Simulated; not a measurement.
# Sb4Th2, r2SCAN: a self-consistent calculation at fixed positions

Program: an electronic-structure code (development build), plane waves with its own PAW datasets. The cell is strained, with displaced atoms. It was generated, and needn't be a real material.

## Input

Lengths are in Å, energies in eV and positions fractional. Keys for the starting density, mixing and convergence are left out.

```yaml
crystal:
  lattice:
    - [4.296968, -0.00326, -0.010005]
    - [-0.00326, 4.504208, 0.006719]
    - [-0.021082, 0.014158, 9.254541]
  atoms:
    - { symbol: Sb, position: [0.019045, 0.994241, 0.009758] }
    - { symbol: Sb, position: [0.514549, 0.487956, 0.97511] }
    - { symbol: Th, position: [0.954724, 0.542185, 0.274388] }
    - { symbol: Th, position: [0.524868, 0.04506, 0.73305] }
    - { symbol: Sb, position: [0.976862, 0.514315, 0.640388] }
    - { symbol: Sb, position: [0.545834, 0.976155, 0.347778] }
kpoints:
  mp_grid: { grid: [4, 4, 2], shift: [0.0, 0.0, 0.0] }
magnetization:
  spin_polarized: false
scf:
  occupations: { method: gaussian, width: 0.2269 }
  lower_state_search: "off"
hamiltonian:
  pseudopotentials: { kind: paw }
  xc: r2scan
basis:
  ecutwfc: 500
```

## Result

- Free energy: -52489.7457 eV per cell, -8748.2910 eV per atom (its zero depends on the PAW datasets)
- Energy extrapolated to zero smearing: -52489.7179 eV per cell
- Valence electrons: 84
- k-points at the start of the run: 20
- Spin: not polarised

Electrons near each atom are the smooth valence density's integral over a sphere (radii in Å: Sb 1.40, Th 1.40). The spheres may overlap, only waves up to 11 Å⁻¹ are summed, and the values aren't ionic charges.

| Atom | Electrons |
|---|---|
| Sb 1 | 13.15 |
| Sb 2 | 13.18 |
| Th 3 | 8.56 |
| Th 4 | 8.52 |
| Sb 5 | 13.27 |
| Sb 6 | 13.37 |

Long-wave Fourier components of the smooth valence density, as its integral over the cell times exp(-iG·r), in electrons:

| h k l | d, Å | Re | Im |
|---|---|---|---|
| 0 0 1 | 9.254 | 8.07 | 0.76 |
| 0 0 2 | 4.627 | 2.75 | 2.37 |
| 0 1 0 | 4.504 | -0.09 | 2.23 |
| 1 0 0 | 4.297 | 0.12 | 7.50 |
| 0 1 1 | 4.055 | 5.23 | -10.2 |
| 0 1 -1 | 4.045 | -2.97 | 6.08 |
| 1 0 -1 | 3.904 | -2.83 | -6.61 |
| 1 0 1 | 3.890 | 0.80 | -0.21 |
| 0 1 2 | 3.232 | -1.83 | 11.1 |
| 0 1 -2 | 3.223 | -0.21 | -12.9 |
| 1 0 -2 | 3.156 | 3.57 | 16.1 |
| 1 0 2 | 3.142 | 0.00 | -22.6 |
| 1 -1 0 | 3.111 | -6.44 | -3.86 |
| 1 1 0 | 3.107 | -7.57 | 1.51 |

This state isn't known to be the ground state.
